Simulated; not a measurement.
# CF3H, a composed functional: a self-consistent calculation at fixed positions

Program: an electronic-structure code (development build), plane waves with its own PAW datasets. The system is an isolated atom, molecule or cluster in a periodic box.

## Input

Lengths are in Å, energies in eV and positions fractional. Keys for the starting density, mixing and convergence are left out.

```yaml
crystal:
  lattice:
    - [12.967773, 0.0, 0.0]
    - [0.0, 13.266683, 0.0]
    - [0.0, 0.0, 13.184836]
  atoms:
    - { symbol: C, position: [0.491913902, 0.500746182, 0.478274471] }
    - { symbol: F, position: [0.480000757, 0.521164163, 0.576368293] }
    - { symbol: F, position: [0.430722753, 0.421018162, 0.457840398] }
    - { symbol: H, position: [0.569277247, 0.478531591, 0.4670545] }
    - { symbol: F, position: [0.4679564, 0.578981838, 0.423631707] }
kpoints:
  mp_grid: { grid: [1, 1, 1], shift: [0, 0, 0] }
magnetization:
  spin_polarized: true
scf:
  occupations: { method: gaussian, width: 0.0644 }
hamiltonian:
  pseudopotentials: { kind: paw }
  xc: { preset: r2scan0, exx: 0.233 }
total_charge: -1
basis:
  ecutwfc: 500
```

## Result

- Free energy: -2695.6728 eV per cell, -539.1346 eV per atom (its zero depends on the PAW datasets)
- Valence electrons: 27
- k-points at the start of the run: 1
- Spin: collinear, with every site's spin moment under 0.01 μB

Electrons near each atom are the smooth valence density's integral over a sphere (radii in Å: C 1.06, F 0.96, H 0.66). The spheres may overlap, only waves up to 11 Å⁻¹ are summed, and the values aren't ionic charges.

| Atom | Electrons |
|---|---|
| C 1 | 5.93 |
| F 2 | 6.92 |
| F 3 | 6.90 |
| H 4 | 0.95 |
| F 5 | 6.94 |

Long-wave Fourier components of the smooth valence density, as its integral over the cell times exp(-iG·r), in electrons:

| h k l | d, Å | Re | Im |
|---|---|---|---|
| 0 1 0 | 13.267 | -23.7 | 0.81 |
| 0 0 1 | 13.185 | -23.6 | -2.50 |
| 1 0 0 | 12.968 | -24.5 | -5.03 |
| 0 1 1 | 9.352 | 21.8 | 1.43 |
| 0 1 -1 | 9.352 | 21.4 | -2.31 |
| 1 1 0 | 9.274 | 21.9 | 3.40 |
| 1 -1 0 | 9.274 | 23.1 | 5.49 |
| 1 0 1 | 9.245 | 21.4 | 6.84 |
| 1 0 -1 | 9.245 | 23.3 | 2.39 |
| 1 1 1 | 7.585 | -19.3 | -4.93 |
| 1 1 -1 | 7.585 | -20.3 | -1.86 |
| 1 -1 1 | 7.585 | -20.0 | -6.48 |
| 1 -1 -1 | 7.585 | -22.1 | -3.00 |
| 0 2 0 | 6.633 | 17.8 | -1.55 |

This state isn't known to be the ground state.
